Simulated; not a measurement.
# Hg2P2S2, PBE: a self-consistent calculation at fixed positions

Program: an electronic-structure code (development build), plane waves with its own PAW datasets. The cell is a known structure type with other elements put in, then strained and with its atoms displaced. It was generated, and needn't be a real material.

## Input

Lengths are in Å, energies in eV and positions fractional. Keys for the starting density, mixing and convergence are left out.

```yaml
crystal:
  lattice:
    - [0.024605, 0.014871, 5.033437]
    - [3.753683, -0.033614, 0.017903]
    - [1.806462, 6.192088, -2.489072]
  atoms:
    - { symbol: Hg, position: [0.606452, 0.921654, 0.240717] }
    - { symbol: Hg, position: [0.340028, 0.035963, 0.721031] }
    - { symbol: P, position: [0.352155, 0.383435, 0.985778] }
    - { symbol: P, position: [0.766061, 0.43754, 0.024784] }
    - { symbol: S, position: [0.22799, 0.765448, 0.454249] }
    - { symbol: S, position: [0.755813, 0.215796, 0.583105] }
kpoints:
  mp_grid: { grid: [4, 5, 3], shift: [0.0, 0.5, 0.0] }
magnetization:
  spin_polarized: false
scf:
  occupations: { method: fermi_dirac }
  lower_state_search: "off"
hamiltonian:
  pseudopotentials: { kind: paw }
  xc: pbe
basis:
  ecutwfc: 420
```

## Result

- Free energy: -30936.8052 eV per cell, -5156.1342 eV per atom (its zero depends on the PAW datasets)
- Energy extrapolated to zero smearing: -30936.7502 eV per cell
- Valence electrons: 62
- k-points at the start of the run: 31
- Spin: not polarised

Electrons near each atom are the smooth valence density's integral over a sphere (radii in Å: Hg 1.40, P 1.39, S 1.32). The spheres may overlap, only waves up to 11 Å⁻¹ are summed, and the values aren't ionic charges.

| Atom | Electrons |
|---|---|
| Hg 1 | 18.86 |
| Hg 2 | 18.88 |
| P 3 | 5.28 |
| P 4 | 4.61 |
| S 5 | 5.34 |
| S 6 | 5.13 |

Long-wave Fourier components of the smooth valence density, as its integral over the cell times exp(-iG·r), in electrons:

| h k l | d, Å | Re | Im |
|---|---|---|---|
| 0 0 1 | 6.215 | -3.49 | 0.58 |
| 1 0 0 | 4.675 | -22.1 | -2.96 |
| 1 0 -1 | 4.655 | -22.2 | 0.15 |
| 0 1 0 | 3.611 | 23.4 | 1.00 |
| 0 1 1 | 3.575 | 5.70 | -0.37 |
| 1 0 1 | 3.209 | 16.3 | 6.23 |
| 1 0 -2 | 3.189 | 14.0 | -1.95 |
| 0 0 2 | 3.108 | -17.3 | -7.19 |
| 1 1 0 | 3.023 | -15.6 | -5.89 |
| 1 -1 -1 | 2.995 | -16.1 | 0.96 |
| 0 1 -1 | 2.807 | -14.4 | -2.21 |
| 0 1 2 | 2.757 | -25.8 | -8.93 |
| 1 1 -1 | 2.730 | -12.2 | -2.34 |
| 1 -1 0 | 2.717 | -11.8 | -1.30 |

This state isn't known to be the ground state.
